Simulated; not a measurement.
# Ti2S4Li2, PBE: a self-consistent calculation at fixed positions

Program: an electronic-structure code (development build), plane waves with its own PAW datasets. The cell is a known structure type with other elements put in, at an estimated volume. It was generated, and needn't be a real material.

## Input

Lengths are in Å, energies in eV and positions fractional. Keys for the starting density, mixing and convergence are left out.

```yaml
crystal:
  lattice:
    - [1.74587209, 3.02393568, 6.08226385]
    - [-1.74587209, 3.02393568, 0.0]
    - [1.74587209, 3.02393568, -6.08226385]
  atoms:
    - { symbol: Ti, position: [0.0, 0.0, 0.0], spin: 1.3 }
    - { symbol: Ti, position: [0.5, 0.0, 0.5], spin: 1.3 }
    - { symbol: S, position: [0.279, 0.3334, 0.0543], spin: 1.3 }
    - { symbol: S, position: [0.779, 0.3334, 0.5543], spin: 1.3 }
    - { symbol: S, position: [0.221, 0.6666, 0.4457], spin: 1.3 }
    - { symbol: S, position: [0.721, 0.6666, 0.9457], spin: 1.3 }
    - { symbol: Li, position: [0.25, 0.0, 0.75], spin: 1.3 }
    - { symbol: Li, position: [0.75, 0.0, 0.25], spin: 1.3 }
kpoints:
  mp_grid: { grid: [4, 6, 4], shift: [0.5, 0.0, 0.5] }
magnetization:
  spin_polarized: true
  magnetic_field: 21.44
scf:
  occupations: { method: fermi_dirac }
  lower_state_search: "off"
hamiltonian:
  pseudopotentials: { kind: paw }
  xc: pbe
basis:
  ecutwfc: 420
```

## Result

- Free energy: -9028.3994 eV per cell, -1128.5499 eV per atom (its zero depends on the PAW datasets)
- Valence electrons: 54
- Spin: collinear
- Total spin moment of the cell: about 0.4 μB

Electrons near each atom are the smooth valence density's integral over a sphere (radii in Å: Ti 1.40, S 1.32, Li 1.40). The spheres may overlap, only waves up to 11 Å⁻¹ are summed, and the values aren't ionic charges. The spin moments are the program's own, from other spheres that don't overlap.

| Atom | Electrons | Spin moment, μB |
|---|---|---|
| Ti 1 | 11.13 | 0.15 |
| Ti 2 | 11.13 | 0.15 |
| S 3 | 5.50 | 0.00 |
| S 4 | 5.50 | 0.00 |
| S 5 | 5.50 | 0.00 |
| S 6 | 5.50 | 0.00 |
| Li 7 | 2.73 | 0.00 |
| Li 8 | 2.73 | 0.00 |

Long-wave Fourier components of the smooth valence density, as its integral over the cell times exp(-iG·r), in electrons:

| h k l | d, Å | Re | Im |
|---|---|---|---|
| 1 0 -1 | 6.082 | 18.8 | 0.00 |
| 2 0 -2 | 3.041 | 7.91 | 0.00 |
| 0 1 0 | 3.024 | 13.0 | 0.00 |
| 1 0 1 | 3.024 | 13.0 | 0.00 |
| 1 1 1 | 3.024 | 13.0 | 0.00 |
| 0 0 2 | 2.708 | 16.6 | 0.00 |
| 1 1 -1 | 2.708 | 1.70 | 0.00 |
| 1 -1 -1 | 2.708 | 16.6 | 0.00 |
| 2 0 0 | 2.708 | 1.69 | 0.00 |
| 0 1 2 | 2.708 | 1.70 | 0.00 |
| 2 1 0 | 2.708 | 16.6 | 0.00 |
| 1 0 -3 | 2.144 | 16.8 | 0.00 |
| 2 1 -2 | 2.144 | 14.3 | 0.00 |
| 2 -1 -2 | 2.144 | 16.8 | 0.00 |

This state isn't known to be the ground state.
